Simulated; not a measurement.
# Ir4B4Cu4, LDA: a self-consistent calculation at fixed positions

Program: an electronic-structure code (development build), plane waves with its own PAW datasets. The cell is strained, with displaced atoms. It was generated, and needn't be a real material.

## Input

Lengths are in Å, energies in eV and positions fractional. Keys for the starting density, mixing and convergence are left out.

```yaml
crystal:
  lattice:
    - [-0.066817, 4.402642, 3.285292]
    - [0.061735, -4.434679, 3.328422]
    - [4.963639, -0.057353, -3.310762]
  atoms:
    - { symbol: Ir, position: [0.678629, 0.623527, 0.284985] }
    - { symbol: Ir, position: [0.340814, 0.363255, 0.700915] }
    - { symbol: Ir, position: [0.141449, 0.581097, 0.260725] }
    - { symbol: Ir, position: [0.407993, 0.889234, 0.773303] }
    - { symbol: B, position: [0.710095, 0.282757, 0.98083] }
    - { symbol: B, position: [0.330542, 0.724746, 0.028984] }
    - { symbol: B, position: [0.43863, 0.56256, 0.475292] }
    - { symbol: B, position: [0.074948, 0.944669, 0.463647] }
    - { symbol: Cu, position: [0.870014, 0.518107, 0.730081] }
    - { symbol: Cu, position: [0.768801, 0.093646, 0.265155] }
    - { symbol: Cu, position: [0.911284, 0.065326, 0.783071] }
    - { symbol: Cu, position: [0.291298, 0.100434, 0.200884] }
kpoints:
  mp_grid: { grid: [4, 4, 4], shift: [0.0, 0.0, 0.0] }
magnetization:
  spin_polarized: false
scf:
  occupations: { method: cold, width: 0.2604 }
  lower_state_search: "off"
hamiltonian:
  pseudopotentials: { kind: paw }
  xc: lda
basis:
  ecutwfc: 420
```

## Result

- Free energy: -73474.5007 eV per cell, -6122.8751 eV per atom (its zero depends on the PAW datasets)
- Energy extrapolated to zero smearing: -73474.5046 eV per cell
- Valence electrons: 156
- k-points at the start of the run: 36
- Spin: not polarised

Electrons near each atom are the smooth valence density's integral over a sphere (radii in Å: Ir 1.40, B 1.15, Cu 1.40). The spheres may overlap, only waves up to 11 Å⁻¹ are summed, and the values aren't ionic charges.

| Atom | Electrons |
|---|---|
| Ir 1 | 16.38 |
| Ir 2 | 16.25 |
| Ir 3 | 16.68 |
| Ir 4 | 16.51 |
| B 5 | 3.24 |
| B 6 | 3.02 |
| B 7 | 4.00 |
| B 8 | 3.32 |
| Cu 9 | 18.54 |
| Cu 10 | 18.84 |
| Cu 11 | 18.65 |
| Cu 12 | 18.71 |

Long-wave Fourier components of the smooth valence density, as its integral over the cell times exp(-iG·r), in electrons:

| h k l | d, Å | Re | Im |
|---|---|---|---|
| 0 0 1 | 4.960 | -1.17 | -1.01 |
| 0 1 0 | 4.720 | 5.77 | -8.07 |
| 1 0 -1 | 4.691 | 1.05 | -10.5 |
| 0 1 -1 | 4.656 | 10.6 | 2.19 |
| 1 0 0 | 4.618 | 5.93 | 3.13 |
| 1 -1 0 | 4.417 | -2.45 | 3.82 |
| 1 -1 -1 | 3.348 | -3.76 | -1.26 |
| 1 1 -1 | 3.307 | -9.53 | -8.86 |
| 1 -1 1 | 3.252 | -8.02 | -0.59 |
| 0 1 1 | 2.829 | 11.9 | -10.7 |
| 1 0 -2 | 2.825 | 6.40 | -14.3 |
| 0 1 -2 | 2.788 | 2.06 | 2.41 |
| 1 0 1 | 2.777 | -3.65 | 5.04 |
| 1 1 -2 | 2.753 | 11.0 | -13.0 |

This state isn't known to be the ground state.
